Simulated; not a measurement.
# O10La3Re2, a composed functional: a self-consistent calculation at fixed positions

Program: an electronic-structure code (development build), plane waves with its own PAW datasets. The cell is a slab in vacuum. It was generated, and needn't be a real material.

## Input

Lengths are in Å, energies in eV and positions fractional. Keys for the starting density, mixing and convergence are left out.

```yaml
crystal:
  lattice:
    - [5.393978, 0.0, 0.0]
    - [2.071717, 6.442294, 0.0]
    - [0.0, 0.0, 21.84644478]
  atoms:
    - { symbol: O, position: [0.663697, 0.608733, 0.47371669] }
    - { symbol: O, position: [0.325672, 0.477258, 0.38907933] }
    - { symbol: O, position: [0.836972, 0.86619, 0.52967889] }
    - { symbol: O, position: [0.050485, 0.473512, 0.57915161] }
    - { symbol: La, position: [0.676929, 0.728792, 0.61092068] }
    - { symbol: La, position: [0.19646, 0.605192, 0.49241278] }
    - { symbol: O, position: [0.869773, 0.82191, 0.41106169] }
    - { symbol: O, position: [0.531739, 0.41027, 0.57795805] }
    - { symbol: O, position: [0.088185, 0.293805, 0.45852839] }
    - { symbol: O, position: [0.318523, 0.923712, 0.51931436] }
    - { symbol: La, position: [0.949055, 0.176325, 0.55589262] }
    - { symbol: Re, position: [0.620743, 0.894209, 0.46489474] }
    - { symbol: Re, position: [0.346468, 0.207734, 0.39759669] }
    - { symbol: O, position: [0.615446, 0.185298, 0.4642659] }
    - { symbol: O, position: [0.358685, 0.918499, 0.39249677] }
kpoints:
  mp_grid: { grid: [4, 3, 1], shift: [0.0, 0.5, 0.0] }
magnetization:
  spin_polarized: false
scf:
  occupations: { method: fermi_dirac }
  lower_state_search: "off"
hamiltonian:
  pseudopotentials: { kind: paw }
  xc:
    exchange: { pbe: { weight: 1.0, kappa: 1.229, mu: 0.2189 } }
    correlation: pbe
efield:
  axis: 3
  dipole_correction: true
  amplitude: 0.059
basis:
  ecutwfc: 420
```

## Result

- Free energy: -46209.9935 eV per cell, -3080.6662 eV per atom (its zero depends on the PAW datasets)
- Energy extrapolated to zero smearing: -46209.8502 eV per cell
- Valence electrons: 123
- k-points at the start of the run: 7
- Spin: not polarised

Electrons near each atom are the smooth valence density's integral over a sphere (radii in Å: O 0.95, La 1.40, Re 1.40). The spheres may overlap, only waves up to 11 Å⁻¹ are summed, and the values aren't ionic charges.

| Atom | Electrons |
|---|---|
| O 1 | 5.68 |
| O 2 | 5.68 |
| O 3 | 5.94 |
| O 4 | 5.65 |
| La 5 | 8.25 |
| La 6 | 8.30 |
| O 7 | 5.73 |
| O 8 | 5.53 |
| O 9 | 5.68 |
| O 10 | 5.75 |
| La 11 | 8.33 |
| Re 12 | 15.23 |
| Re 13 | 14.33 |
| O 14 | 5.69 |
| O 15 | 5.64 |

Long-wave Fourier components of the smooth valence density, as the integral over the cell of the density times exp(-iG·r), in electrons:

| h k l | d, Å | Re | Im |
|---|---|---|---|
| 0 0 1 | 21.846 | -109 | -9.26 |
| 0 0 2 | 10.923 | 75.0 | 15.2 |
| 0 0 3 | 7.282 | -33.8 | -15.7 |
| 0 1 0 | 6.442 | 5.28 | 4.40 |
| 0 1 1 | 6.179 | -10.4 | -11.7 |
| 0 1 -1 | 6.179 | -0.61 | 2.68 |
| 0 1 2 | 5.549 | 12.5 | 17.0 |
| 0 1 -2 | 5.549 | -0.39 | -6.77 |
| 0 0 4 | 5.462 | 0.75 | 11.1 |
| 1 0 0 | 5.135 | -13.1 | -0.34 |
| 1 0 1 | 4.999 | -1.43 | 6.88 |
| 1 0 -1 | 4.999 | 22.4 | -9.33 |
| 0 1 3 | 4.825 | -10.3 | -18.9 |
| 0 1 -3 | 4.825 | -2.93 | 5.90 |

This state isn't known to be the ground state.
